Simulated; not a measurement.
# Cs2Ag2Cl4, r2SCAN: a self-consistent calculation at fixed positions

Program: an electronic-structure code (development build), plane waves with its own PAW datasets. The cell is a known structure type with other elements put in, at an estimated volume. It was generated, and needn't be a real material.

## Input

Lengths are in Å, energies in eV and positions fractional. Keys for the starting density, mixing and convergence are left out.

```yaml
crystal:
  lattice:
    - [0.0, 4.430405, 0.0]
    - [9.631948, -2.215203, 0.0]
    - [0.0, 0.0, -5.758549]
  atoms:
    - { symbol: Cs, position: [0.583, 0.166, 0.75] }
    - { symbol: Cs, position: [0.417, 0.834, 0.25] }
    - { symbol: Ag, position: [0.2, 0.4, 0.25] }
    - { symbol: Ag, position: [0.8, 0.6, 0.75] }
    - { symbol: Cl, position: [0.929, 0.858, 0.75] }
    - { symbol: Cl, position: [0.071, 0.142, 0.25] }
    - { symbol: Cl, position: [0.22, 0.44, 0.75] }
    - { symbol: Cl, position: [0.78, 0.56, 0.25] }
kpoints:
  mp_grid: { grid: [4, 2, 3], shift: [0.0, 0.5, 0.5] }
magnetization:
  spin_polarized: false
scf:
  occupations: { method: fermi_dirac }
  lower_state_search: "off"
hamiltonian:
  pseudopotentials: { kind: paw }
  xc: r2scan
basis:
  ecutwfc: 500
```

## Result

- Free energy: -30925.5215 eV per cell, -3865.6902 eV per atom (its zero depends on the PAW datasets)
- Energy extrapolated to zero smearing: -30925.5215 eV per cell
- Valence electrons: 84
- k-points at the start of the run: 8
- Spin: not polarised

Electrons near each atom are the smooth valence density's integral over a sphere (radii in Å: Cs 1.40, Ag 1.40, Cl 1.28). The spheres may overlap, only waves up to 11 Å⁻¹ are summed, and the values aren't ionic charges.

| Atom | Electrons |
|---|---|
| Cs 1 | 6.68 |
| Cs 2 | 6.68 |
| Ag 3 | 17.91 |
| Ag 4 | 17.91 |
| Cl 5 | 6.23 |
| Cl 6 | 6.23 |
| Cl 7 | 6.22 |
| Cl 8 | 6.22 |

Long-wave Fourier components of the smooth valence density, as its integral over the cell times exp(-iG·r), in electrons:

| h k l | d, Å | Re | Im |
|---|---|---|---|
| 0 1 0 | 9.632 | -25.4 | 0.00 |
| 0 1 1 | 4.943 | -13.7 | 0.00 |
| 0 1 -1 | 4.943 | 13.7 | 0.00 |
| 0 2 0 | 4.816 | 9.95 | 0.00 |
| 1 0 0 | 4.318 | 12.0 | 0.00 |
| 1 -1 0 | 4.318 | 12.0 | 0.00 |
| 0 2 1 | 3.694 | 19.6 | 0.00 |
| 0 2 -1 | 3.694 | -19.6 | 0.00 |
| 1 1 0 | 3.647 | -25.9 | 0.00 |
| 1 -2 0 | 3.647 | -25.9 | 0.00 |
| 1 0 1 | 3.454 | -25.5 | 0.00 |
| 1 0 -1 | 3.454 | 25.5 | 0.00 |
| 1 -1 1 | 3.454 | 25.5 | 0.00 |
| 1 -1 -1 | 3.454 | -25.5 | 0.00 |

This state isn't known to be the ground state.
